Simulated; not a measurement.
# Ba2In2SeS3, a composed functional: a self-consistent calculation at fixed positions

Program: an electronic-structure code (development build), plane waves with its own PAW datasets. The cell is a crystal's, with a point defect. It was generated, and needn't be a real material.

## Input

Lengths are in Å, energies in eV and positions fractional. Keys for the starting density, mixing and convergence are left out.

```yaml
crystal:
  lattice:
    - [4.576661, -0.000383, 0.00109]
    - [-0.000431, 5.154132, -0.003018]
    - [0.002417, -0.005944, 10.148034]
  atoms:
    - { symbol: Ba, position: [0.231679, 0.780478, 0.333979] }
    - { symbol: Ba, position: [0.764088, 0.262275, 0.68097] }
    - { symbol: In, position: [0.777723, 0.234046, 0.071408] }
    - { symbol: In, position: [0.250341, 0.760365, 0.914916] }
    - { symbol: Se, position: [0.734366, 0.747707, 0.063167] }
    - { symbol: S, position: [0.255307, 0.25503, 0.959556] }
    - { symbol: S, position: [0.738257, 0.246081, 0.341236] }
    - { symbol: S, position: [0.240073, 0.779668, 0.649364] }
kpoints:
  mp_grid: { grid: [4, 4, 2], shift: [0.0, 0.5, 0.5] }
magnetization:
  spin_polarized: false
scf:
  occupations: { method: fermi_dirac }
  lower_state_search: "off"
hamiltonian:
  pseudopotentials: { kind: paw }
  xc: { exchange: slater, correlation: none }
basis:
  ecutwfc: 420
```

## Result

- Free energy: -29738.8979 eV per cell, -3717.3622 eV per atom (its zero depends on the PAW datasets)
- Energy extrapolated to zero smearing: -29738.8530 eV per cell
- Valence electrons: 80
- k-points at the start of the run: 16
- Spin: not polarised

Electrons near each atom are the smooth valence density's integral over a sphere (radii in Å: Ba 1.40, In 1.40, Se 1.40, S 1.32). The spheres may overlap, only waves up to 11 Å⁻¹ are summed, and the values aren't ionic charges.

| Atom | Electrons |
|---|---|
| Ba 1 | 7.27 |
| Ba 2 | 7.25 |
| In 3 | 11.63 |
| In 4 | 11.52 |
| Se 5 | 15.14 |
| S 6 | 5.35 |
| S 7 | 5.14 |
| S 8 | 5.15 |

Long-wave Fourier components of the smooth valence density, as its integral over the cell times exp(-iG·r), in electrons:

| h k l | d, Å | Re | Im |
|---|---|---|---|
| 0 0 1 | 10.148 | 26.6 | -3.46 |
| 0 1 0 | 5.154 | 3.12 | 9.16 |
| 0 0 2 | 5.074 | 14.5 | -6.09 |
| 0 1 -1 | 4.598 | 0.07 | 8.13 |
| 0 1 1 | 4.593 | 0.35 | 6.37 |
| 1 0 0 | 4.577 | 1.40 | 8.89 |
| 1 0 1 | 4.173 | 11.7 | 9.02 |
| 1 0 -1 | 4.171 | -12.4 | 8.80 |
| 0 1 -2 | 3.618 | 4.97 | 5.05 |
| 0 1 2 | 3.614 | -4.63 | 5.79 |
| 1 -1 0 | 3.422 | -16.0 | 0.55 |
| 1 1 0 | 3.422 | 16.5 | -3.37 |
| 1 0 2 | 3.399 | 23.9 | 4.96 |
| 1 0 -2 | 3.398 | -24.8 | 6.17 |

This state isn't known to be the ground state.
